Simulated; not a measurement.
# Ge2As2CP3, a composed functional: a self-consistent calculation at fixed positions

Program: an electronic-structure code (development build), plane waves with its own PAW datasets. The cell is a crystal's, with a point defect. It was generated, and needn't be a real material.

## Input

Lengths are in Å, energies in eV and positions fractional. Keys for the starting density, mixing and convergence are left out.

```yaml
crystal:
  lattice:
    - [0.137868, 5.503892, 0.138482]
    - [5.473934, 0.137868, -0.299713]
    - [3.087045, 2.690978, -5.070489]
  atoms:
    - { symbol: Ge, position: [0.503113, 0.495373, 0.005944] }
    - { symbol: Ge, position: [0.250309, 0.74362, 0.504057] }
    - { symbol: As, position: [0.000544, 0.999788, 0.999734] }
    - { symbol: As, position: [0.7479, 0.245162, 0.499235] }
    - { symbol: C, position: [0.377904, 0.404393, 0.744796] }
    - { symbol: P, position: [0.588841, 0.130243, 0.247252] }
    - { symbol: P, position: [0.86821, 0.843966, 0.749428] }
    - { symbol: P, position: [0.153649, 0.625112, 0.253678] }
kpoints:
  mp_grid: { grid: [4, 4, 4], shift: [0.5, 0.5, 0.5] }
magnetization:
  spin_polarized: false
scf:
  occupations: { method: fermi_dirac }
  lower_state_search: "off"
hamiltonian:
  pseudopotentials: { kind: paw }
  xc: { exchange: { rpw86: 0.5, pbe: 0.5 }, correlation: lda }
total_charge: -1
basis:
  ecutwfc: 420
```

## Result

- Free energy: -21084.6909 eV per cell, -2635.5864 eV per atom (its zero depends on the PAW datasets)
- Energy extrapolated to zero smearing: -21084.6236 eV per cell
- Valence electrons: 78
- k-points at the start of the run: 32
- Spin: not polarised

Electrons near each atom are the smooth valence density's integral over a sphere (radii in Å: Ge 1.40, As 1.40, C 1.06, P 1.39). The spheres may overlap, only waves up to 11 Å⁻¹ are summed, and the values aren't ionic charges.

| Atom | Electrons |
|---|---|
| Ge 1 | 13.73 |
| Ge 2 | 13.53 |
| As 3 | 14.19 |
| As 4 | 14.24 |
| C 5 | 3.52 |
| P 6 | 5.28 |
| P 7 | 5.06 |
| P 8 | 4.96 |

Long-wave Fourier components of the smooth valence density, as its integral over the cell times exp(-iG·r), in electrons:

| h k l | d, Å | Re | Im |
|---|---|---|---|
| 0 1 1 | 5.016 | -0.42 | 0.05 |
| 0 0 1 | 4.962 | -0.12 | -0.33 |
| 1 0 0 | 4.922 | -0.54 | 0.16 |
| 1 0 1 | 4.696 | 0.13 | 0.88 |
| 0 1 0 | 4.560 | -0.29 | -0.33 |
| 1 1 1 | 3.976 | -0.15 | -1.15 |
| 1 -1 0 | 3.764 | 0.34 | -0.12 |
| 1 -1 -1 | 3.182 | 41.0 | -9.23 |
| 1 1 2 | 3.169 | 40.9 | -8.68 |
| 1 1 0 | 3.041 | 39.8 | 8.94 |
| 0 1 2 | 2.980 | 1.69 | 0.06 |
| 1 0 -1 | 2.906 | 0.32 | -0.49 |
| 1 -1 1 | 2.844 | 37.9 | 5.62 |
| 1 0 2 | 2.767 | 0.63 | 2.20 |

This state isn't known to be the ground state.
